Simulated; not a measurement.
# LaRhRb2F6, a composed functional: a self-consistent calculation at fixed positions

Program: an electronic-structure code (development build), plane waves with its own PAW datasets. The cell is a known structure type with other elements put in, then strained and with its atoms displaced. It was generated, and needn't be a real material.

## Input

Lengths are in Å, energies in eV and positions fractional. Keys for the starting density, mixing and convergence are left out.

```yaml
crystal:
  lattice:
    - [0.012018, 4.304324, 4.314857]
    - [4.341797, -0.004113, 4.330988]
    - [4.338809, 4.317467, -0.001126]
  atoms:
    - { symbol: La, position: [0.490229, 0.49053, 0.516765] }
    - { symbol: Rh, position: [0.999697, 0.002331, 0.017576] }
    - { symbol: Rb, position: [0.25157, 0.250089, 0.246969] }
    - { symbol: Rb, position: [0.748284, 0.748521, 0.75001] }
    - { symbol: F, position: [0.755669, 0.229351, 0.247655] }
    - { symbol: F, position: [0.255511, 0.750501, 0.216632] }
    - { symbol: F, position: [0.224232, 0.739928, 0.771614] }
    - { symbol: F, position: [0.748472, 0.234916, 0.780258] }
    - { symbol: F, position: [0.247599, 0.247905, 0.752032] }
    - { symbol: F, position: [0.762343, 0.760907, 0.254925] }
kpoints:
  mp_grid: { grid: [4, 4, 4], shift: [0.0, 0.0, 0.0] }
magnetization:
  spin_polarized: false
scf:
  occupations: { method: cold, width: 0.0681 }
  lower_state_search: "off"
hamiltonian:
  pseudopotentials: { kind: paw }
  xc:
    exchange: { pbe: { weight: 1.0, kappa: 0.878, mu: 0.1737 } }
    correlation: pbesol
basis:
  ecutwfc: 420
```

## Result

- Free energy: -23931.4172 eV per cell, -2393.1417 eV per atom (its zero depends on the PAW datasets)
- Energy extrapolated to zero smearing: -23931.4135 eV per cell
- Valence electrons: 88
- k-points at the start of the run: 36
- Spin: not polarised

Electrons near each atom are the smooth valence density's integral over a sphere (radii in Å: La 1.40, Rh 1.40, Rb 1.40, F 0.96). The spheres may overlap, only waves up to 11 Å⁻¹ are summed, and the values aren't ionic charges.

| Atom | Electrons |
|---|---|
| La 1 | 8.58 |
| Rh 2 | 16.59 |
| Rb 3 | 7.47 |
| Rb 4 | 7.47 |
| F 5 | 6.76 |
| F 6 | 6.76 |
| F 7 | 6.74 |
| F 8 | 6.74 |
| F 9 | 6.77 |
| F 10 | 6.73 |

Long-wave Fourier components of the smooth valence density, as its integral over the cell times exp(-iG·r), in electrons:

| h k l | d, Å | Re | Im |
|---|---|---|---|
| 0 1 0 | 5.001 | 8.47 | -0.56 |
| 0 0 1 | 4.997 | 10.5 | -0.85 |
| 1 1 1 | 4.995 | 9.94 | -1.84 |
| 1 0 0 | 4.976 | 8.40 | -0.33 |
| 0 1 1 | 4.334 | 20.5 | -2.51 |
| 1 1 0 | 4.323 | 20.5 | 3.70 |
| 1 0 1 | 4.313 | 20.8 | -2.46 |
| 1 2 1 | 3.066 | 12.9 | -1.02 |
| 1 1 2 | 3.060 | 12.8 | -4.83 |
| 0 1 -1 | 3.059 | 12.7 | 3.10 |
| 1 0 -1 | 3.056 | 12.5 | 0.32 |
| 1 -1 0 | 3.054 | 12.8 | 1.13 |
| 2 1 1 | 3.047 | 12.5 | 1.80 |
| 1 2 2 | 2.615 | 9.06 | -2.30 |

This state isn't known to be the ground state.
